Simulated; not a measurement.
# B2O2F2, PBE: a self-consistent calculation at fixed positions

Program: an electronic-structure code (development build), plane waves with its own PAW datasets. The cell is a known structure type with other elements put in, at an estimated volume. It was generated, and needn't be a real material.

## Input

Lengths are in Å, energies in eV and positions fractional. Keys for the starting density, mixing and convergence are left out.

```yaml
crystal:
  lattice:
    - [2.889486, 0.0, 0.0]
    - [0.0, 2.889486, 0.0]
    - [0.0, 0.0, 5.129971]
  atoms:
    - { symbol: B, position: [0.0, 0.5, 0.164] }
    - { symbol: B, position: [0.5, 0.0, 0.836] }
    - { symbol: O, position: [0.0, 0.0, 0.0] }
    - { symbol: O, position: [0.5, 0.5, 0.0] }
    - { symbol: F, position: [0.0, 0.5, 0.635] }
    - { symbol: F, position: [0.5, 0.0, 0.365] }
kpoints:
  mp_grid: { grid: [6, 6, 4], shift: [0.0, 0.0, 0.5] }
magnetization:
  spin_polarized: false
scf:
  occupations: { method: gaussian, width: 0.0258 }
  lower_state_search: "off"
hamiltonian:
  pseudopotentials: { kind: paw }
  xc: pbe
basis:
  ecutwfc: 420
```

## Result

- Free energy: -3054.6772 eV per cell, -509.1129 eV per atom (its zero depends on the PAW datasets)
- Energy extrapolated to zero smearing: -3054.6767 eV per cell
- Valence electrons: 32
- k-points at the start of the run: 20
- Spin: not polarised

Electrons near each atom are the smooth valence density's integral over a sphere (radii in Å: B 1.15, O 0.95, F 0.96). The spheres may overlap, only waves up to 11 Å⁻¹ are summed, and the values aren't ionic charges.

| Atom | Electrons |
|---|---|
| B 1 | 3.04 |
| B 2 | 3.04 |
| O 3 | 5.95 |
| O 4 | 5.95 |
| F 5 | 6.62 |
| F 6 | 6.62 |

Long-wave Fourier components of the smooth valence density, as the integral over the cell of the density times exp(-iG·r), in electrons:

| h k l | d, Å | Re | Im |
|---|---|---|---|
| 0 0 1 | 5.130 | 4.34 | 0.00 |
| 0 0 2 | 2.565 | 6.22 | 0.00 |
| 0 1 1 | 2.518 | 0.00 | -6.15 |
| 0 1 -1 | 2.518 | 0.00 | 6.15 |
| 1 0 1 | 2.518 | 0.00 | 6.15 |
| 1 0 -1 | 2.518 | 0.00 | -6.15 |
| 1 1 0 | 2.043 | -2.50 | 0.00 |
| 1 -1 0 | 2.043 | -2.50 | 0.00 |
| 0 1 2 | 1.918 | 0.00 | 8.27 |
| 0 1 -2 | 1.918 | 0.00 | -8.27 |
| 1 0 2 | 1.918 | 0.00 | -8.27 |
| 1 0 -2 | 1.918 | 0.00 | 8.27 |
| 1 1 1 | 1.898 | 10.3 | 0.00 |
| 1 1 -1 | 1.898 | 10.3 | 0.00 |

This state isn't known to be the ground state.
